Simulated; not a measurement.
# Rh3Hf, PBE with spin-orbit coupling: a self-consistent calculation at fixed positions

Program: an electronic-structure code (development build), plane waves with its own PAW datasets. The cell is strained, with displaced atoms. It was generated, and needn't be a real material.

## Input

Lengths are in Å, energies in eV and positions fractional. Keys for the starting density, mixing and convergence are left out.

```yaml
crystal:
  lattice:
    - [3.866674, -0.009581, 0.000777]
    - [-0.009581, 4.041323, 0.03022]
    - [0.000777, 0.03022, 3.93698]
  atoms:
    - { symbol: Rh, position: [0.008252, 0.465769, 0.519383], spin: 1, spin_axis: [0.0002, 0.00768, 0.99997] }
    - { symbol: Rh, position: [0.444278, 0.992816, 0.538276], spin: 1, spin_axis: [0.0002, 0.00768, 0.99997] }
    - { symbol: Rh, position: [0.491642, 0.512062, 0.965272], spin: 1, spin_axis: [0.0002, 0.00768, 0.99997] }
    - { symbol: Hf, position: [0.971952, 0.002831, 0.976274] }
kpoints:
  mp_grid: { grid: [5, 5, 5], shift: [0.5, 0.0, 0.5] }
magnetization:
  noncollinear: true
  spin_orbit: true
scf:
  occupations: { method: fermi_dirac }
hamiltonian:
  pseudopotentials: { kind: paw_fr }
  xc: pbe
basis:
  ecutwfc: 420
```

## Result

- Free energy: -34956.2048 eV per cell, -8739.0512 eV per atom (its zero depends on the PAW datasets)
- Energy extrapolated to zero smearing: -34956.1456 eV per cell
- Valence electrons: 77
- k-points at the start of the run: 125
- Spin: spinor wavefunctions, with every site's spin moment under 0.01 μB

Electrons near each atom are the smooth valence density's integral over a sphere (radii in Å: Rh 1.40, Hf 1.40). The spheres may overlap, only waves up to 11 Å⁻¹ are summed, and the values aren't ionic charges.

| Atom | Electrons |
|---|---|
| Rh 1 | 16.47 |
| Rh 2 | 16.53 |
| Rh 3 | 16.46 |
| Hf 4 | 24.27 |

Long-wave Fourier components of the smooth valence density, as its integral over the cell times exp(-iG·r), in electrons:

| h k l | d, Å | Re | Im |
|---|---|---|---|
| 0 1 0 | 4.041 | 7.69 | -1.58 |
| 0 0 1 | 3.937 | 7.27 | 10.5 |
| 1 0 0 | 3.867 | 7.75 | -2.19 |
| 0 1 1 | 2.841 | 6.65 | 3.73 |
| 1 -1 0 | 2.800 | 6.93 | 4.12 |
| 0 1 -1 | 2.799 | 6.54 | 0.63 |
| 1 1 0 | 2.787 | 7.19 | -3.16 |
| 1 0 1 | 2.759 | 6.06 | 5.42 |
| 1 0 -1 | 2.758 | 4.94 | 6.90 |
| 1 -1 -1 | 2.293 | 36.8 | 2.93 |
| 1 1 1 | 2.286 | 37.1 | 7.34 |
| 1 -1 1 | 2.271 | 35.8 | 4.85 |
| 1 1 -1 | 2.263 | 35.4 | 5.17 |
| 0 2 0 | 2.021 | 31.8 | 1.98 |

This state isn't known to be the ground state.
